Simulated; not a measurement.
# Fe2Rb2S4, PBE: a self-consistent calculation at fixed positions

Program: an electronic-structure code (development build), plane waves with its own PAW datasets. The cell is strained, with displaced atoms. It was generated, and needn't be a real material.

## Input

Lengths are in Å, energies in eV and positions fractional. Keys for the starting density, mixing and convergence are left out.

```yaml
crystal:
  lattice:
    - [3.478693, 5.753314, -0.054969]
    - [3.548722, -5.796643, 0.174681]
    - [1.923607, 0.087083, -5.097962]
  atoms:
    - { symbol: Fe, position: [0.992779, 0.987872, 0.734466] }
    - { symbol: Fe, position: [0.030197, 0.999512, 0.248428] }
    - { symbol: Rb, position: [0.350065, 0.628161, 0.73087] }
    - { symbol: Rb, position: [0.648134, 0.358344, 0.250956] }
    - { symbol: S, position: [0.300392, 0.07021, 0.947691] }
    - { symbol: S, position: [0.926975, 0.703477, 0.523903] }
    - { symbol: S, position: [0.688284, 0.928502, 0.058042] }
    - { symbol: S, position: [0.080194, 0.316343, 0.438506] }
kpoints:
  mp_grid: { grid: [3, 3, 4], shift: [0.5, 0.5, 0.0] }
magnetization:
  spin_polarized: false
scf:
  occupations: { method: methfessel_paxton, width: 0.015 }
  lower_state_search: "off"
hamiltonian:
  pseudopotentials: { kind: paw }
  xc: pbe
basis:
  ecutwfc: 420
```

## Result

- Free energy: -19107.9122 eV per cell, -2388.4890 eV per atom (its zero depends on the PAW datasets)
- Energy extrapolated to zero smearing: -19107.9122 eV per cell
- Valence electrons: 74
- k-points at the start of the run: 19
- Spin: not polarised

Electrons near each atom are the smooth valence density's integral over a sphere (radii in Å: Fe 1.40, Rb 1.40, S 1.32). The spheres may overlap, only waves up to 11 Å⁻¹ are summed, and the values aren't ionic charges.

| Atom | Electrons |
|---|---|
| Fe 1 | 15.73 |
| Fe 2 | 16.23 |
| Rb 3 | 7.47 |
| Rb 4 | 7.47 |
| S 5 | 5.46 |
| S 6 | 5.45 |
| S 7 | 5.22 |
| S 8 | 5.25 |

Long-wave Fourier components of the smooth valence density, as its integral over the cell times exp(-iG·r), in electrons:

| h k l | d, Å | Re | Im |
|---|---|---|---|
| 0 1 0 | 5.803 | 25.0 | 0.97 |
| 1 -1 0 | 5.771 | 27.8 | -2.89 |
| 1 0 0 | 5.679 | 25.4 | -2.39 |
| 0 0 1 | 5.127 | -2.23 | -1.37 |
| 1 0 1 | 4.572 | -2.47 | 0.00 |
| 0 1 1 | 4.510 | -1.57 | -1.07 |
| 1 -1 1 | 3.909 | -9.57 | 0.15 |
| 1 -1 -1 | 3.761 | 6.86 | -0.97 |
| 0 1 -1 | 3.404 | 15.6 | -0.65 |
| 1 -2 0 | 3.363 | 29.2 | -4.95 |
| 1 1 1 | 3.340 | -5.52 | -0.20 |
| 1 0 -1 | 3.328 | -13.9 | 0.59 |
| 1 1 0 | 3.308 | 24.2 | -0.12 |
| 2 -1 0 | 3.291 | 29.0 | -5.01 |

This state isn't known to be the ground state.
